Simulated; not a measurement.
# GaP, PBE: a self-consistent calculation at fixed positions

Program: an electronic-structure code (development build), plane waves with its own PAW datasets. The cell is disordered. It was generated, and needn't be a real material.

## Input

Lengths are in Å, energies in eV and positions fractional. Keys for the starting density, mixing and convergence are left out.

```yaml
crystal:
  lattice:
    - [3.066643, 0.284527, 0.008161]
    - [0.194967, 3.915446, -0.204913]
    - [0.240117, 0.457241, 3.766767]
  atoms:
    - { symbol: Ga, position: [0.594388, 0.485383, 0.236343] }
    - { symbol: P, position: [0.197884, 0.062122, 0.781764] }
kpoints:
  mp_grid: { grid: [6, 5, 5], shift: [0.5, 0.5, 0.0] }
magnetization:
  spin_polarized: false
scf:
  occupations: { method: fermi_dirac }
  lower_state_search: "off"
hamiltonian:
  pseudopotentials: { kind: paw }
  xc: pbe
basis:
  ecutwfc: 420
```

## Result

- Free energy: -4537.7959 eV per cell, -2268.8980 eV per atom (its zero depends on the PAW datasets)
- Energy extrapolated to zero smearing: -4537.7797 eV per cell
- Valence electrons: 18
- k-points at the start of the run: 75
- Spin: not polarised

Electrons near each atom are the smooth valence density's integral over a sphere (radii in Å: Ga 1.40, P 1.39). The spheres may overlap, only waves up to 11 Å⁻¹ are summed, and the values aren't ionic charges.

| Atom | Electrons |
|---|---|
| Ga 1 | 11.61 |
| P 2 | 3.98 |

Long-wave Fourier components of the smooth valence density, as its integral over the cell times exp(-iG·r), in electrons:

| h k l | d, Å | Re | Im |
|---|---|---|---|
| 0 1 0 | 3.879 | -7.66 | -1.95 |
| 0 0 1 | 3.784 | 1.38 | -7.49 |
| 1 0 0 | 3.042 | -6.96 | 3.39 |
| 0 1 1 | 2.796 | -0.76 | 9.68 |
| 0 1 -1 | 2.629 | -0.17 | -9.49 |
| 1 1 0 | 2.570 | 7.15 | -5.05 |
| 1 0 1 | 2.453 | 4.81 | 7.11 |
| 1 0 -1 | 2.296 | -5.40 | -6.32 |
| 1 -1 0 | 2.249 | 6.27 | -5.24 |
| 1 1 1 | 2.230 | -2.50 | -7.05 |
| 1 1 -1 | 2.036 | 3.61 | 5.80 |
| 1 -1 1 | 1.946 | -3.66 | -5.49 |
| 0 2 0 | 1.939 | 6.78 | 1.13 |
| 1 -1 -1 | 1.921 | 4.55 | 4.72 |

This state isn't known to be the ground state.
